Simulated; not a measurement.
# O7Mg2P2, a composed functional: a self-consistent calculation at fixed positions

Program: an electronic-structure code (development build), plane waves with its own PAW datasets. The cell is strained, with displaced atoms. It was generated, and needn't be a real material.

## Input

Lengths are in Å, energies in eV and positions fractional. Keys for the starting density, mixing and convergence are left out.

```yaml
crystal:
  lattice:
    - [3.229943, 4.292153, -0.117598]
    - [3.147645, -4.227646, 0.047271]
    - [1.125579, 0.098009, -4.357314]
  atoms:
    - { symbol: O, position: [0.005597, 0.997934, 0.005966] }
    - { symbol: O, position: [0.408076, 0.078782, 0.274566] }
    - { symbol: O, position: [0.927165, 0.612501, 0.699779] }
    - { symbol: O, position: [0.642209, 0.964782, 0.71758] }
    - { symbol: O, position: [0.065773, 0.381269, 0.306546] }
    - { symbol: Mg, position: [0.317232, 0.705329, 0.495766] }
    - { symbol: Mg, position: [0.686147, 0.287915, 0.494758] }
    - { symbol: P, position: [0.213909, 0.223577, 0.133473] }
    - { symbol: P, position: [0.783662, 0.783913, 0.896178] }
    - { symbol: O, position: [0.405154, 0.398205, 0.786287] }
    - { symbol: O, position: [0.593586, 0.596103, 0.259216] }
kpoints:
  mp_grid: { grid: [4, 4, 4], shift: [0.0, 0.0, 0.5] }
magnetization:
  spin_polarized: false
scf:
  occupations: { method: fermi_dirac }
  lower_state_search: "off"
hamiltonian:
  pseudopotentials: { kind: paw }
  xc: { exchange: { b88: 0.84, pbe: 0.16 }, correlation: pbe }
basis:
  ecutwfc: 420
```

## Result

- Free energy: -9354.7076 eV per cell, -850.4280 eV per atom (its zero depends on the PAW datasets)
- Energy extrapolated to zero smearing: -9354.7076 eV per cell
- Valence electrons: 72
- k-points at the start of the run: 32
- Spin: not polarised

Electrons near each atom are the smooth valence density's integral over a sphere (radii in Å: O 0.95, Mg 1.40, P 1.39). The spheres may overlap, only waves up to 11 Å⁻¹ are summed, and the values aren't ionic charges.

| Atom | Electrons |
|---|---|
| O 1 | 6.02 |
| O 2 | 5.86 |
| O 3 | 5.86 |
| O 4 | 5.89 |
| O 5 | 5.98 |
| Mg 6 | 9.67 |
| Mg 7 | 10.11 |
| P 8 | 8.43 |
| P 9 | 7.95 |
| O 10 | 5.81 |
| O 11 | 5.78 |

Long-wave Fourier components of the smooth valence density, as its integral over the cell times exp(-iG·r), in electrons:

| h k l | d, Å | Re | Im |
|---|---|---|---|
| 1 0 0 | 5.011 | -7.29 | 1.39 |
| 0 1 0 | 4.968 | -4.73 | -1.80 |
| 0 0 1 | 4.342 | -11.5 | -1.09 |
| 1 -1 0 | 4.257 | -0.56 | 0.24 |
| 1 0 1 | 3.746 | 1.52 | -0.05 |
| 0 1 1 | 3.623 | 2.81 | 0.25 |
| 1 -1 1 | 3.101 | 21.0 | -0.93 |
| 1 1 0 | 3.079 | 1.99 | 2.32 |
| 0 1 -1 | 3.002 | 14.1 | -0.58 |
| 1 -1 -1 | 2.982 | 20.0 | -0.94 |
| 1 0 -1 | 2.956 | 14.7 | -2.10 |
| 1 1 1 | 2.892 | -21.2 | 0.93 |
| 2 -1 0 | 2.586 | 7.56 | -0.36 |
| 1 -2 0 | 2.568 | 4.96 | -0.70 |

This state isn't known to be the ground state.
